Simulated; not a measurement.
# TaAl3, r2SCAN: a self-consistent calculation at fixed positions

Program: an electronic-structure code (development build), plane waves with its own PAW datasets. The cell matches entry 4312726 of the Crystallography Open Database, at 0.995 times its volume per atom.

## Input

Lengths are in Å, energies in eV and positions fractional. Keys for the starting density, mixing and convergence are left out.

```yaml
crystal:
  lattice:
    - [0.0, 3.834731, 0.0]
    - [3.834731, 0.0, 0.0]
    - [1.917366, 1.917366, -4.262909]
  atoms:
    - { symbol: Ta, position: [0.5, 0.5, 0.0] }
    - { symbol: Al, position: [0.0, 0.0, 0.0] }
    - { symbol: Al, position: [0.75, 0.25, 0.5] }
    - { symbol: Al, position: [0.25, 0.75, 0.5] }
kpoints:
  mp_grid: { grid: [5, 5, 4], shift: [0.5, 0.5, 0.0] }
magnetization:
  spin_polarized: false
scf:
  occupations: { method: fermi_dirac }
  lower_state_search: "off"
hamiltonian:
  pseudopotentials: { kind: paw }
  xc: r2scan
basis:
  ecutwfc: 500
```

## Result

- Free energy: -11567.0568 eV per cell, -2891.7642 eV per atom (its zero depends on the PAW datasets)
- Energy extrapolated to zero smearing: -11567.0454 eV per cell
- Valence electrons: 22
- k-points at the start of the run: 33
- Spin: not polarised

Electrons near each atom are the smooth valence density's integral over a sphere (radii in Å: Ta 1.40, Al 1.40). The spheres may overlap, only waves up to 11 Å⁻¹ are summed, and the values aren't ionic charges.

| Atom | Electrons |
|---|---|
| Ta 1 | 11.33 |
| Al 2 | 2.40 |
| Al 3 | 2.35 |
| Al 4 | 2.35 |

Long-wave Fourier components of the smooth valence density, as its integral over the cell times exp(-iG·r), in electrons:

| h k l | d, Å | Re | Im |
|---|---|---|---|
| 0 0 1 | 4.263 | 7.72 | 0.00 |
| 0 1 0 | 3.497 | -6.92 | 0.00 |
| 0 1 1 | 3.497 | -6.92 | 0.00 |
| 1 0 0 | 3.497 | -6.92 | 0.00 |
| 1 0 1 | 3.497 | -6.92 | 0.00 |
| 1 1 1 | 2.712 | 5.48 | 0.00 |
| 1 -1 0 | 2.712 | 5.49 | 0.00 |
| 1 1 2 | 2.288 | 4.35 | 0.00 |
| 1 1 0 | 2.288 | 4.35 | 0.00 |
| 1 -1 1 | 2.288 | 4.35 | 0.00 |
| 1 -1 -1 | 2.288 | 4.35 | 0.00 |
| 0 1 -1 | 2.283 | -4.28 | 0.00 |
| 1 0 -1 | 2.283 | -4.28 | 0.00 |
| 0 1 2 | 2.283 | -4.28 | 0.00 |

This state isn't known to be the ground state.
